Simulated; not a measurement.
# Tl4Br4Si, PBE: a self-consistent calculation at fixed positions

Program: an electronic-structure code (development build), plane waves with its own PAW datasets. The cell is a crystal's, with a point defect. It was generated, and needn't be a real material.

## Input

Lengths are in Å, energies in eV and positions fractional. Keys for the starting density, mixing and convergence are left out.

```yaml
crystal:
  lattice:
    - [4.132053, -0.009569, -4.152383]
    - [-0.008082, 8.241266, 0.011055]
    - [4.082156, 0.001486, 4.102486]
  atoms:
    - { symbol: Tl, position: [0.983921, 0.008373, 0.01377] }
    - { symbol: Tl, position: [0.994501, 0.492167, 0.982435] }
    - { symbol: Tl, position: [0.501408, 0.998503, 0.496068] }
    - { symbol: Tl, position: [0.4797, 0.515861, 0.495828] }
    - { symbol: Br, position: [0.001377, 0.239023, 0.507868] }
    - { symbol: Br, position: [0.976978, 0.749557, 0.529734] }
    - { symbol: Br, position: [0.485668, 0.244067, 0.981551] }
    - { symbol: Br, position: [0.507083, 0.756393, 0.010608] }
    - { symbol: Si, position: [0.574176, 0.993849, 0.097388] }
kpoints:
  mp_grid: { grid: [3, 3, 3], shift: [0.5, 0.0, 0.5] }
magnetization:
  spin_polarized: false
scf:
  occupations: { method: fermi_dirac }
  lower_state_search: "off"
hamiltonian:
  pseudopotentials: { kind: paw }
  xc: pbe
total_charge: 2
basis:
  ecutwfc: 420
```

## Result

- Free energy: -57558.8940 eV per cell, -6395.4327 eV per atom (its zero depends on the PAW datasets)
- Energy extrapolated to zero smearing: -57558.8610 eV per cell
- Valence electrons: 82
- k-points at the start of the run: 14
- Spin: not polarised

Electrons near each atom are the smooth valence density's integral over a sphere (radii in Å: Tl 1.40, Br 1.40, Si 1.40). The spheres may overlap, only waves up to 11 Å⁻¹ are summed, and the values aren't ionic charges.

| Atom | Electrons |
|---|---|
| Tl 1 | 11.17 |
| Tl 2 | 11.04 |
| Tl 3 | 11.21 |
| Tl 4 | 11.04 |
| Br 5 | 5.91 |
| Br 6 | 5.92 |
| Br 7 | 6.07 |
| Br 8 | 6.19 |
| Si 9 | 3.93 |

Long-wave Fourier components of the smooth valence density, as its integral over the cell times exp(-iG·r), in electrons:

| h k l | d, Å | Re | Im |
|---|---|---|---|
| 0 1 0 | 8.241 | 4.29 | 0.19 |
| 1 0 0 | 5.858 | -1.96 | 1.97 |
| 0 0 1 | 5.787 | 1.71 | -0.29 |
| 1 -1 0 | 4.782 | -1.04 | 5.15 |
| 1 1 0 | 4.767 | -3.60 | 0.87 |
| 0 1 1 | 4.737 | 2.20 | -5.09 |
| 0 1 -1 | 4.735 | 1.65 | 1.28 |
| 1 0 -1 | 4.127 | 16.3 | -0.31 |
| 0 2 0 | 4.121 | 20.0 | -2.11 |
| 1 0 1 | 4.107 | 17.4 | 4.72 |
| 1 -1 -1 | 3.694 | -3.65 | 0.58 |
| 1 1 -1 | 3.686 | -1.05 | 1.05 |
| 1 -1 1 | 3.679 | 0.23 | -0.69 |
| 1 1 1 | 3.673 | -2.29 | -0.72 |

This state isn't known to be the ground state.
